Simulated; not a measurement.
# Cu2TmSi2, r2SCAN: a self-consistent calculation at fixed positions

Program: an electronic-structure code (development build), plane waves with its own PAW datasets. The cell is a known structure type with other elements put in, then strained and with its atoms displaced. It was generated, and needn't be a real material.

## Input

Lengths are in Å, energies in eV and positions fractional. Keys for the starting density, mixing and convergence are left out.

```yaml
crystal:
  lattice:
    - [0.10521, 4.004673, -0.105358]
    - [3.90069, 0.10521, -0.015954]
    - [2.023591, 2.191253, -5.357975]
  atoms:
    - { symbol: Cu, position: [0.380196, 0.388713, 0.224146] }
    - { symbol: Cu, position: [0.636308, 0.667899, 0.742409] }
    - { symbol: Tm, position: [0.007082, 0.93556, 0.01573] }
    - { symbol: Si, position: [0.774409, 0.213506, 0.50796] }
    - { symbol: Si, position: [0.304819, 0.746287, 0.48592] }
kpoints:
  mp_grid: { grid: [5, 5, 4], shift: [0.0, 0.5, 0.0] }
magnetization:
  spin_polarized: false
scf:
  occupations: { method: fermi_dirac }
  lower_state_search: standard
hamiltonian:
  pseudopotentials: { kind: paw }
  xc: r2scan
basis:
  ecutwfc: 500
```

## Result

- Free energy: -27463.6961 eV per cell, -5492.7392 eV per atom (its zero depends on the PAW datasets)
- Energy extrapolated to zero smearing: -27463.5270 eV per cell
- Valence electrons: 69
- k-points at the start of the run: 51
- Spin: not polarised

Electrons near each atom are the smooth valence density's integral over a sphere (radii in Å: Cu 1.40, Tm 1.40, Si 1.40). The spheres may overlap, only waves up to 11 Å⁻¹ are summed, and the values aren't ionic charges.

| Atom | Electrons |
|---|---|
| Cu 1 | 18.92 |
| Cu 2 | 19.06 |
| Tm 3 | 20.83 |
| Si 4 | 3.64 |
| Si 5 | 3.44 |

Long-wave Fourier components of the smooth valence density, as its integral over the cell times exp(-iG·r), in electrons:

| h k l | d, Å | Re | Im |
|---|---|---|---|
| 0 0 1 | 5.292 | 16.5 | -1.87 |
| 1 0 1 | 3.804 | -6.62 | -3.86 |
| 1 0 0 | 3.676 | -4.80 | 0.44 |
| 0 1 1 | 3.664 | -8.85 | 7.13 |
| 0 1 0 | 3.650 | -3.51 | 10.5 |
| 1 1 1 | 2.867 | 40.9 | 0.66 |
| 1 -1 0 | 2.719 | 39.4 | -2.31 |
| 1 0 2 | 2.715 | 31.1 | -0.90 |
| 0 0 2 | 2.646 | -11.0 | -8.51 |
| 0 1 2 | 2.623 | 29.1 | 3.42 |
| 0 1 -1 | 2.608 | 31.5 | 1.35 |
| 1 0 -1 | 2.579 | 32.6 | -2.14 |
| 1 1 2 | 2.566 | 21.3 | 2.09 |
| 1 1 0 | 2.478 | 11.0 | 5.49 |

This state isn't known to be the ground state.
